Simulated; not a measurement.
# As2Mn2Yb, a composed functional: a self-consistent calculation at fixed positions

Program: an electronic-structure code (development build), plane waves with its own PAW datasets. The cell is strained, with displaced atoms. It was generated, and needn't be a real material.

## Input

Lengths are in Å, energies in eV and positions fractional. Keys for the starting density, mixing and convergence are left out.

```yaml
crystal:
  lattice:
    - [2.209493, 3.649267, -0.054901]
    - [-2.153253, 3.616797, -0.057347]
    - [0.004032, -0.106794, 7.105697]
  atoms:
    - { symbol: As, position: [0.311145, 0.390412, 0.267985] }
    - { symbol: As, position: [0.652175, 0.649217, 0.7256] }
    - { symbol: Mn, position: [0.370562, 0.308129, 0.595413] }
    - { symbol: Mn, position: [0.668953, 0.617477, 0.376312] }
    - { symbol: Yb, position: [0.005818, 9.4e-05, 0.015745] }
kpoints:
  mp_grid: { grid: [5, 5, 3], shift: [0.5, 0.0, 0.0] }
magnetization:
  spin_polarized: false
scf:
  occupations: { method: fermi_dirac }
  lower_state_search: standard
hamiltonian:
  pseudopotentials: { kind: paw }
  xc: { exchange: r2scan, correlation: pbe }
basis:
  ecutwfc: 500
```

## Result

- Free energy: -31337.7435 eV per cell, -6267.5487 eV per atom (its zero depends on the PAW datasets)
- Energy extrapolated to zero smearing: -31337.5878 eV per cell
- Valence electrons: 84
- k-points at the start of the run: 38
- Spin: not polarised

Electrons near each atom are the smooth valence density's integral over a sphere (radii in Å: As 1.40, Mn 1.40, Yb 1.40). The spheres may overlap, only waves up to 11 Å⁻¹ are summed, and the values aren't ionic charges.

| Atom | Electrons |
|---|---|
| As 1 | 14.39 |
| As 2 | 14.17 |
| Mn 3 | 14.32 |
| Mn 4 | 14.41 |
| Yb 5 | 21.90 |

Long-wave Fourier components of the smooth valence density, as its integral over the cell times exp(-iG·r), in electrons:

| h k l | d, Å | Re | Im |
|---|---|---|---|
| 0 0 1 | 7.103 | -3.23 | -4.16 |
| 1 0 0 | 3.765 | -6.31 | -0.23 |
| 0 1 0 | 3.715 | -10.1 | -1.08 |
| 1 1 0 | 3.631 | 3.61 | -1.45 |
| 0 0 2 | 3.552 | 0.37 | -3.63 |
| 1 0 -1 | 3.347 | 36.3 | 3.24 |
| 0 1 -1 | 3.315 | 32.5 | -1.11 |
| 1 0 1 | 3.307 | 21.3 | -5.40 |
| 1 1 -1 | 3.274 | 16.6 | 2.00 |
| 0 1 1 | 3.269 | 23.7 | 6.32 |
| 1 1 1 | 3.194 | 30.1 | -3.58 |
| 1 0 -2 | 2.602 | 31.2 | -1.02 |
| 0 1 -2 | 2.589 | 36.2 | 2.31 |
| 1 1 -2 | 2.579 | 6.12 | 3.19 |

This state isn't known to be the ground state.
